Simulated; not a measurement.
# Si4Dy4Rh4, r2SCAN: a self-consistent calculation at fixed positions

Program: an electronic-structure code (development build), plane waves with its own PAW datasets. The cell is a known structure type with other elements put in, then strained and with its atoms displaced. It was generated, and needn't be a real material.

## Input

Lengths are in Å, energies in eV and positions fractional. Keys for the starting density, mixing and convergence are left out.

```yaml
crystal:
  lattice:
    - [6.645234, -0.22365, -0.005848]
    - [-0.13883, 4.249044, -0.058196]
    - [-0.00651, -0.104374, 7.304154]
  atoms:
    - { symbol: Si, position: [0.182287, 0.254469, 0.159655] }
    - { symbol: Si, position: [0.283168, 0.766764, 0.599156] }
    - { symbol: Si, position: [0.689709, 0.206218, 0.367884] }
    - { symbol: Si, position: [0.794696, 0.715923, 0.880968] }
    - { symbol: Dy, position: [0.981773, 0.296885, 0.687043] }
    - { symbol: Dy, position: [0.514968, 0.753376, 0.181082] }
    - { symbol: Dy, position: [0.49272, 0.246161, 0.797665] }
    - { symbol: Dy, position: [0.977854, 0.79545, 0.300088] }
    - { symbol: Rh, position: [0.343386, 0.272792, 0.440455] }
    - { symbol: Rh, position: [0.213896, 0.757553, 0.948479] }
    - { symbol: Rh, position: [0.836603, 0.239907, 0.061288] }
    - { symbol: Rh, position: [0.703455, 0.735056, 0.581434] }
kpoints:
  mp_grid: { grid: [3, 4, 3], shift: [0.5, 0.0, 0.0] }
magnetization:
  spin_polarized: false
scf:
  occupations: { method: fermi_dirac }
  lower_state_search: standard
hamiltonian:
  pseudopotentials: { kind: paw }
  xc: r2scan
basis:
  ecutwfc: 500
```

## Result

- Free energy: -70680.4305 eV per cell, -5890.0359 eV per atom (its zero depends on the PAW datasets)
- Energy extrapolated to zero smearing: -70679.8789 eV per cell
- Valence electrons: 164
- k-points at the start of the run: 19
- Spin: not polarised

Electrons near each atom are the smooth valence density's integral over a sphere (radii in Å: Si 1.40, Dy 1.40, Rh 1.40). The spheres may overlap, only waves up to 11 Å⁻¹ are summed, and the values aren't ionic charges.

| Atom | Electrons |
|---|---|
| Si 1 | 3.75 |
| Si 2 | 3.58 |
| Si 3 | 3.78 |
| Si 4 | 3.81 |
| Dy 5 | 18.04 |
| Dy 6 | 18.12 |
| Dy 7 | 18.02 |
| Dy 8 | 18.15 |
| Rh 9 | 16.66 |
| Rh 10 | 16.39 |
| Rh 11 | 16.60 |
| Rh 12 | 16.55 |

Long-wave Fourier components of the smooth valence density, as its integral over the cell times exp(-iG·r), in electrons:

| h k l | d, Å | Re | Im |
|---|---|---|---|
| 0 0 1 | 7.302 | 0.78 | 0.35 |
| 1 0 0 | 6.634 | -1.36 | 5.50 |
| 1 0 -1 | 4.918 | -0.22 | -0.59 |
| 1 0 1 | 4.903 | -0.03 | -4.87 |
| 0 1 0 | 4.241 | -0.78 | 0.26 |
| 0 1 -1 | 3.713 | -24.7 | 12.1 |
| 1 -1 0 | 3.686 | 2.39 | 0.84 |
| 0 0 2 | 3.651 | -8.79 | -7.65 |
| 0 1 1 | 3.623 | 32.1 | -4.38 |
| 1 1 0 | 3.470 | -0.89 | 0.18 |
| 1 -1 1 | 3.321 | -31.3 | -2.74 |
| 2 0 0 | 3.317 | 18.2 | 14.3 |
| 1 -1 -1 | 3.261 | -37.7 | 15.4 |
| 1 0 -2 | 3.203 | -26.3 | -2.40 |

This state isn't known to be the ground state.
